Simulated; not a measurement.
# Ag2P2Ir2, a composed functional: a self-consistent calculation at fixed positions

Program: an electronic-structure code (development build), plane waves with its own PAW datasets. The cell is a known structure type with other elements put in, then strained and with its atoms displaced. It was generated, and needn't be a real material.

## Input

Lengths are in Å, energies in eV and positions fractional. Keys for the starting density, mixing and convergence are left out.

```yaml
crystal:
  lattice:
    - [2.047095, 3.493991, -0.024249]
    - [-2.01127, 3.473307, 0.018675]
    - [-0.07869, -0.0059, 7.493647]
  atoms:
    - { symbol: Ag, position: [0.34198, 0.318692, 0.750239] }
    - { symbol: Ag, position: [0.635213, 0.682179, 0.246231] }
    - { symbol: P, position: [0.338681, 0.305539, 0.260725] }
    - { symbol: P, position: [0.663895, 0.687225, 0.738585] }
    - { symbol: Ir, position: [0.973444, 0.005801, 0.00892] }
    - { symbol: Ir, position: [0.004131, 0.012769, 0.507285] }
kpoints:
  mp_grid: { grid: [5, 5, 3], shift: [0.0, 0.5, 0.5] }
magnetization:
  spin_polarized: false
scf:
  occupations: { method: fermi_dirac }
  lower_state_search: "off"
hamiltonian:
  pseudopotentials: { kind: paw }
  xc:
    exchange: { pbe: { weight: 1.0, kappa: 0.872, mu: 0.2118 } }
    correlation: { pbe: { weight: 1.0, beta: 0.0471 } }
basis:
  ecutwfc: 420
```

## Result

- Free energy: -40575.8081 eV per cell, -6762.6347 eV per atom (its zero depends on the PAW datasets)
- Energy extrapolated to zero smearing: -40575.7188 eV per cell
- Valence electrons: 82
- k-points at the start of the run: 38
- Spin: not polarised

Electrons near each atom are the smooth valence density's integral over a sphere (radii in Å: Ag 1.40, P 1.39, Ir 1.40). The spheres may overlap, only waves up to 11 Å⁻¹ are summed, and the values aren't ionic charges.

| Atom | Electrons |
|---|---|
| Ag 1 | 18.43 |
| Ag 2 | 18.45 |
| P 3 | 4.70 |
| P 4 | 4.67 |
| Ir 5 | 15.58 |
| Ir 6 | 15.61 |

Long-wave Fourier components of the smooth valence density, as its integral over the cell times exp(-iG·r), in electrons:

| h k l | d, Å | Re | Im |
|---|---|---|---|
| 0 0 1 | 7.492 | -0.14 | -0.15 |
| 0 0 2 | 3.746 | -9.88 | -3.11 |
| 1 0 0 | 3.522 | 3.42 | 0.42 |
| 0 1 0 | 3.491 | 9.46 | -1.34 |
| 1 1 0 | 3.483 | 6.66 | -0.67 |
| 1 0 -1 | 3.211 | -17.9 | 0.83 |
| 0 1 1 | 3.186 | 20.2 | 0.46 |
| 1 0 1 | 3.164 | 17.3 | 3.65 |
| 1 1 -1 | 3.160 | 19.7 | 3.88 |
| 1 1 1 | 3.157 | -19.7 | 0.58 |
| 0 1 -1 | 3.143 | -20.2 | 0.97 |
| 1 0 -2 | 2.591 | 30.5 | 3.55 |
| 0 1 2 | 2.576 | 27.3 | -2.48 |
| 1 1 -2 | 2.553 | 28.7 | 2.41 |

This state isn't known to be the ground state.
